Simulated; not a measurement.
# Tl2Na2, a composed functional: a self-consistent calculation at fixed positions

Program: an electronic-structure code (development build), plane waves with its own PAW datasets. The cell is a crystal's, with a point defect. It was generated, and needn't be a real material.

## Input

Lengths are in Å, energies in eV and positions fractional. Keys for the starting density, mixing and convergence are left out.

```yaml
crystal:
  lattice:
    - [-0.079475, 3.942522, 3.76908]
    - [3.593608, -0.137239, 3.826845]
    - [3.428178, 3.834856, 0.028191]
  atoms:
    - { symbol: Tl, position: [0.094043, 0.131313, 0.110428] }
    - { symbol: Na, position: [0.927913, 0.855515, 0.866563] }
    - { symbol: Na, position: [0.398623, 0.401973, 0.316121] }
    - { symbol: Tl, position: [0.646814, 0.653105, 0.543975] }
kpoints:
  mp_grid: { grid: [4, 4, 4], shift: [0.5, 0.5, 0.5] }
magnetization:
  spin_polarized: false
scf:
  occupations: { method: fermi_dirac }
  lower_state_search: "off"
hamiltonian:
  pseudopotentials: { kind: paw }
  xc: { exchange: { rpbe: 0.49, b88: 0.51 }, correlation: pbesol }
basis:
  ecutwfc: 420
```

## Result

- Free energy: -25960.4005 eV per cell, -6490.1001 eV per atom (its zero depends on the PAW datasets)
- Energy extrapolated to zero smearing: -25960.3701 eV per cell
- Valence electrons: 44
- k-points at the start of the run: 32
- Spin: not polarised

Electrons near each atom are the smooth valence density's integral over a sphere (radii in Å: Tl 1.40, Na 1.40). The spheres may overlap, only waves up to 11 Å⁻¹ are summed, and the values aren't ionic charges.

| Atom | Electrons |
|---|---|
| Tl 1 | 11.29 |
| Na 2 | 8.35 |
| Na 3 | 8.31 |
| Tl 4 | 11.30 |

Long-wave Fourier components of the smooth valence density, as its integral over the cell times exp(-iG·r), in electrons:

| h k l | d, Å | Re | Im |
|---|---|---|---|
| 0 1 0 | 4.473 | -0.51 | 2.42 |
| 1 0 0 | 4.380 | 2.86 | 1.08 |
| 1 1 1 | 4.261 | 1.56 | 0.79 |
| 0 0 1 | 4.212 | 0.20 | -4.67 |
| 1 0 1 | 3.951 | 6.13 | -2.53 |
| 1 1 0 | 3.783 | 2.45 | -2.66 |
| 0 1 1 | 3.544 | 0.43 | -1.87 |
| 0 1 -1 | 2.741 | 22.8 | -7.57 |
| 1 -1 0 | 2.728 | 24.2 | -0.99 |
| 2 1 1 | 2.724 | -23.6 | 0.61 |
| 1 2 1 | 2.617 | -24.0 | -0.36 |
| 1 0 -1 | 2.557 | 21.2 | -8.20 |
| 1 1 2 | 2.557 | -21.4 | -7.44 |
| 1 -1 1 | 2.404 | 2.86 | -4.38 |

This state isn't known to be the ground state.
